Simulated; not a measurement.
# ErSe, PBE: a self-consistent calculation at fixed positions

Program: an electronic-structure code (development build), plane waves with its own PAW datasets. The cell is a known structure type with other elements put in, at an estimated volume. It was generated, and needn't be a real material.

## Input

Lengths are in Å, energies in eV and positions fractional. Keys for the starting density, mixing and convergence are left out.

```yaml
crystal:
  lattice:
    - [0.0, 2.808159, 2.808159]
    - [2.808159, 0.0, 2.808159]
    - [2.808159, 2.808159, 0.0]
  atoms:
    - { symbol: Er, position: [0.0, 0.0, 0.0] }
    - { symbol: Se, position: [0.5, 0.5, 0.5] }
kpoints:
  mp_grid: { grid: [6, 6, 6], shift: [0.0, 0.0, 0.0] }
magnetization:
  spin_polarized: false
scf:
  occupations: { method: fermi_dirac }
  lower_state_search: "off"
hamiltonian:
  pseudopotentials: { kind: paw }
  xc: pbe
basis:
  ecutwfc: 420
```

## Result

- Free energy: -17559.0440 eV per cell, -8779.5220 eV per atom (its zero depends on the PAW datasets)
- Energy extrapolated to zero smearing: -17558.7824 eV per cell
- Valence electrons: 38
- k-points at the start of the run: 16
- Spin: not polarised

Electrons near each atom are the smooth valence density's integral over a sphere (radii in Å: Er 1.40, Se 1.40). The spheres may overlap, only waves up to 11 Å⁻¹ are summed, and the values aren't ionic charges.

| Atom | Electrons |
|---|---|
| Er 1 | 20.14 |
| Se 2 | 15.27 |

Long-wave Fourier components of the smooth valence density, as its integral over the cell times exp(-iG·r), in electrons:

| h k l | d, Å | Re | Im |
|---|---|---|---|
| 0 0 1 | 3.243 | 3.81 | 0.00 |
| 0 1 0 | 3.243 | 3.81 | 0.00 |
| 1 0 0 | 3.243 | 3.81 | 0.00 |
| 1 1 1 | 3.243 | 3.81 | 0.00 |
| 0 1 1 | 2.808 | 24.4 | 0.00 |
| 1 0 1 | 2.808 | 24.4 | 0.00 |
| 1 1 0 | 2.808 | 24.4 | 0.00 |
| 0 1 -1 | 1.986 | 17.9 | 0.00 |
| 1 0 -1 | 1.986 | 17.9 | 0.00 |
| 1 1 2 | 1.986 | 17.9 | 0.00 |
| 1 2 1 | 1.986 | 17.9 | 0.00 |
| 1 -1 0 | 1.986 | 17.9 | 0.00 |
| 2 1 1 | 1.986 | 17.9 | 0.00 |
| 0 1 2 | 1.693 | 1.80 | 0.00 |

This state isn't known to be the ground state.
